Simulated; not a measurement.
# Bi2O2Te, r2SCAN: a self-consistent calculation at fixed positions

Program: an electronic-structure code (development build), plane waves with its own PAW datasets. The cell is a known structure type with other elements put in, then strained and with its atoms displaced. It was generated, and needn't be a real material.

## Input

Lengths are in Å, energies in eV and positions fractional. Keys for the starting density, mixing and convergence are left out.

```yaml
crystal:
  lattice:
    - [3.801531, -0.000332, -0.026102]
    - [-1.901053, 3.258945, 0.055434]
    - [-1.961467, 1.200056, 8.595098]
  atoms:
    - { symbol: Bi, position: [0.454629, 0.630062, 0.196383] }
    - { symbol: Bi, position: [0.636799, 0.2712, 0.84704] }
    - { symbol: O, position: [0.312721, 0.686376, 0.63932] }
    - { symbol: O, position: [0.720996, 0.260508, 0.377596] }
    - { symbol: Te, position: [0.009355, 0.938341, 0.034872] }
kpoints:
  mp_grid: { grid: [6, 6, 2], shift: [0.5, 0.0, 0.5] }
magnetization:
  spin_polarized: false
scf:
  occupations: { method: fermi_dirac, width: 0.0121 }
  lower_state_search: "off"
hamiltonian:
  pseudopotentials: { kind: paw }
  xc: r2scan
basis:
  ecutwfc: 500
```

## Result

- Free energy: -32940.4763 eV per cell, -6588.0953 eV per atom (its zero depends on the PAW datasets)
- Energy extrapolated to zero smearing: -32940.4756 eV per cell
- Valence electrons: 58
- k-points at the start of the run: 36
- Spin: not polarised

Electrons near each atom are the smooth valence density's integral over a sphere (radii in Å: Bi 1.40, O 0.95, Te 1.40). The spheres may overlap, only waves up to 11 Å⁻¹ are summed, and the values aren't ionic charges.

| Atom | Electrons |
|---|---|
| Bi 1 | 13.15 |
| Bi 2 | 12.96 |
| O 3 | 5.26 |
| O 4 | 5.36 |
| Te 5 | 14.92 |

Long-wave Fourier components of the smooth valence density, as the integral over the cell of the density times exp(-iG·r), in electrons:

| h k l | d, Å | Re | Im |
|---|---|---|---|
| 0 0 1 | 8.565 | 18.5 | -4.42 |
| 0 0 2 | 4.282 | -1.57 | -1.73 |
| 1 -1 -1 | 3.267 | 4.06 | 2.91 |
| 1 0 0 | 3.257 | -6.29 | 3.77 |
| 0 1 0 | 3.221 | 0.28 | 1.17 |
| 1 0 -1 | 3.180 | 6.66 | 1.57 |
| 0 1 1 | 3.178 | 14.6 | 2.84 |
| 1 -1 0 | 3.162 | -0.59 | -0.92 |
| 1 -1 -2 | 2.954 | -5.13 | 4.19 |
| 1 0 1 | 2.925 | 4.36 | 1.69 |
| 0 1 -1 | 2.875 | 1.17 | 0.35 |
| 0 0 3 | 2.855 | 0.18 | -0.69 |
| 0 1 2 | 2.785 | 31.4 | 0.56 |
| 1 0 -2 | 2.765 | 29.6 | 3.11 |

This state isn't known to be the ground state.
